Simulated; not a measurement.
# Pr2Ge3Zn6, a composed functional: a self-consistent calculation at fixed positions

Program: an electronic-structure code (development build), plane waves with its own PAW datasets. The cell is a slab in vacuum. It was generated, and needn't be a real material.

## Input

Lengths are in Å, energies in eV and positions fractional. Keys for the starting density, mixing and convergence are left out.

```yaml
crystal:
  lattice:
    - [7.627348, 0.0, 0.0]
    - [0.032425, -4.227293, 0.0]
    - [0.0, 0.0, 23.27393706]
  atoms:
    - { symbol: Pr, position: [0.022893, 0.892662, 0.5224822], spin: 2.0 }
    - { symbol: Pr, position: [0.541038, 0.935381, 0.43284005], spin: 2.0 }
    - { symbol: Ge, position: [0.922365, 0.346164, 0.63044093] }
    - { symbol: Ge, position: [0.370072, 0.566647, 0.51194183] }
    - { symbol: Ge, position: [0.835094, 0.454922, 0.45990176] }
    - { symbol: Zn, position: [0.266543, 0.511186, 0.63478461] }
    - { symbol: Zn, position: [0.241556, 0.502965, 0.43285541] }
    - { symbol: Zn, position: [0.670205, 0.540205, 0.54191907] }
    - { symbol: Zn, position: [0.699147, 0.008427, 0.62890967] }
    - { symbol: Zn, position: [0.470561, 0.99827, 0.57784218] }
    - { symbol: Zn, position: [0.941944, 0.004535, 0.36521539] }
kpoints:
  mp_grid: { grid: [3, 4, 1], shift: [0.0, 0.0, 0.0] }
magnetization:
  spin_polarized: true
scf:
  occupations: { method: gaussian, width: 0.0224 }
hamiltonian:
  pseudopotentials: { kind: paw }
  xc: { exchange: rpbe, correlation: pbe }
efield:
  axis: 3
  dipole_correction: true
  amplitude: -0.071
basis:
  ecutwfc: 420
```

## Result

- Free energy: -46734.4502 eV per cell, -4248.5864 eV per atom (its zero depends on the PAW datasets)
- Energy extrapolated to zero smearing: -46734.4481 eV per cell
- Valence electrons: 140
- k-points at the start of the run: 7
- Spin: collinear
- Total spin moment of the cell: about 4.8 μB

Electrons near each atom are the smooth valence density's integral over a sphere (radii in Å: Pr 1.40, Ge 1.40, Zn 1.40). The spheres may overlap, only waves up to 11 Å⁻¹ are summed, and the values aren't ionic charges. The spin moments are the program's own, from other spheres that don't overlap.

| Atom | Electrons | Spin moment, μB |
|---|---|---|
| Pr 1 | 10.47 | 2.09 |
| Pr 2 | 10.48 | 2.18 |
| Ge 3 | 12.79 | 0.02 |
| Ge 4 | 13.40 | -0.01 |
| Ge 5 | 13.04 | -0.01 |
| Zn 6 | 10.88 | -0.01 |
| Zn 7 | 11.42 | 0.00 |
| Zn 8 | 11.44 | 0.00 |
| Zn 9 | 11.47 | 0.00 |
| Zn 10 | 11.46 | 0.00 |
| Zn 11 | 10.82 | 0.02 |

Long-wave Fourier components of the smooth valence density, as the integral over the cell of the density times exp(-iG·r), in electrons:

| h k l | d, Å | Re | Im |
|---|---|---|---|
| 0 0 1 | 23.274 | -118 | 16.8 |
| 0 0 2 | 11.637 | 65.0 | -21.8 |
| 0 0 3 | 7.758 | -11.3 | 11.8 |
| 1 0 0 | 7.627 | -0.39 | 9.22 |
| 1 0 1 | 7.248 | 1.93 | -12.8 |
| 1 0 -1 | 7.248 | 6.23 | -0.52 |
| 1 0 2 | 6.379 | -7.73 | 10.2 |
| 1 0 -2 | 6.379 | -15.5 | -8.90 |
| 0 0 4 | 5.819 | -17.7 | 5.73 |
| 1 0 3 | 5.439 | 10.8 | -4.49 |
| 1 0 -3 | 5.439 | 20.0 | 14.2 |
| 0 0 5 | 4.655 | 16.0 | -18.9 |
| 1 0 4 | 4.626 | -6.59 | 0.30 |
| 1 0 -4 | 4.626 | -13.8 | -13.3 |

This state isn't known to be the ground state. An open f shell has many self-consistent states, and a run often ends in a higher one.
